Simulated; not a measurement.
# Ag8Ge8Ca4, r2SCAN: a self-consistent calculation at fixed positions

Program: an electronic-structure code (development build), plane waves with its own PAW datasets. The cell is strained, with displaced atoms. It was generated, and needn't be a real material.

## Input

Lengths are in Å, energies in eV and positions fractional. Keys for the starting density, mixing and convergence are left out.

```yaml
crystal:
  lattice:
    - [2.223465, 1.964698, 5.346668]
    - [8.538483, -0.146663, 0.198888]
    - [1.899113, 6.206338, -5.34187]
  atoms:
    - { symbol: Ag, position: [0.093123, 0.040693, 0.621333] }
    - { symbol: Ag, position: [0.099921, 0.613351, 0.632024] }
    - { symbol: Ag, position: [0.601447, 0.336105, 0.097087] }
    - { symbol: Ag, position: [0.66099, 0.792305, 0.134895] }
    - { symbol: Ag, position: [0.382934, 0.175776, 0.881228] }
    - { symbol: Ag, position: [0.382063, 0.685652, 0.869852] }
    - { symbol: Ag, position: [0.911975, 0.396236, 0.390766] }
    - { symbol: Ag, position: [0.870923, 0.940364, 0.388461] }
    - { symbol: Ge, position: [0.079693, 0.153727, 0.26808] }
    - { symbol: Ge, position: [0.086958, 0.615259, 0.321265] }
    - { symbol: Ge, position: [0.578101, 0.427687, 0.812859] }
    - { symbol: Ge, position: [0.561369, 0.887948, 0.801348] }
    - { symbol: Ge, position: [0.384016, 0.138161, 0.16588] }
    - { symbol: Ge, position: [0.390471, 0.614388, 0.197162] }
    - { symbol: Ge, position: [0.92865, 0.318987, 0.710163] }
    - { symbol: Ge, position: [0.856988, 0.866821, 0.692186] }
    - { symbol: Ca, position: [0.982585, 0.997391, 0.999202] }
    - { symbol: Ca, position: [0.012083, 0.470491, 0.018132] }
    - { symbol: Ca, position: [0.484349, 0.240889, 0.485233] }
    - { symbol: Ca, position: [0.495702, 0.755072, 0.524333] }
kpoints:
  mp_grid: { grid: [4, 3, 3], shift: [0.0, 0.5, 0.5] }
magnetization:
  spin_polarized: false
scf:
  occupations: { method: cold, width: 0.0126 }
  lower_state_search: "off"
hamiltonian:
  pseudopotentials: { kind: paw }
  xc: r2scan
basis:
  ecutwfc: 500
```

## Result

- Free energy: -102543.3189 eV per cell, -5127.1659 eV per atom (its zero depends on the PAW datasets)
- Energy extrapolated to zero smearing: -102543.3189 eV per cell
- Valence electrons: 304
- k-points at the start of the run: 19
- Spin: not polarised

Electrons near each atom are the smooth valence density's integral over a sphere (radii in Å: Ag 1.40, Ge 1.40, Ca 1.40). The spheres may overlap, only waves up to 11 Å⁻¹ are summed, and the values aren't ionic charges.

| Atom | Electrons |
|---|---|
| Ag 1 | 18.36 |
| Ag 2 | 18.37 |
| Ag 3 | 18.44 |
| Ag 4 | 18.24 |
| Ag 5 | 18.33 |
| Ag 6 | 18.46 |
| Ag 7 | 18.27 |
| Ag 8 | 18.25 |
| Ge 9 | 13.36 |
| Ge 10 | 13.30 |
| Ge 11 | 13.44 |
| Ge 12 | 13.48 |
| Ge 13 | 13.45 |
| Ge 14 | 13.12 |
| Ge 15 | 13.14 |
| Ge 16 | 13.54 |
| Ca 17 | 8.46 |
| Ca 18 | 8.60 |
| Ca 19 | 8.46 |
| Ca 20 | 8.49 |

Long-wave Fourier components of the smooth valence density, as its integral over the cell times exp(-iG·r), in electrons:

| h k l | d, Å | Re | Im |
|---|---|---|---|
| 0 0 1 | 7.739 | 4.44 | 4.64 |
| 0 1 0 | 7.492 | 1.30 | 0.81 |
| 0 1 1 | 6.526 | -18.2 | -0.79 |
| 1 1 0 | 5.700 | 1.85 | 0.78 |
| 1 0 0 | 5.317 | 5.25 | -0.19 |
| 1 0 -1 | 5.315 | -76.0 | 3.28 |
| 1 1 -1 | 4.889 | -5.88 | -13.8 |
| 0 1 -1 | 4.686 | 3.10 | -15.5 |
| 1 1 1 | 4.339 | 1.24 | 3.02 |
| 1 2 0 | 4.022 | -43.1 | 3.16 |
| 0 1 2 | 3.999 | 8.81 | -14.5 |
| 1 -1 -1 | 3.935 | 7.39 | -2.81 |
| 0 2 1 | 3.896 | -34.9 | -0.43 |
| 0 0 2 | 3.869 | -31.7 | -5.24 |

This state isn't known to be the ground state.
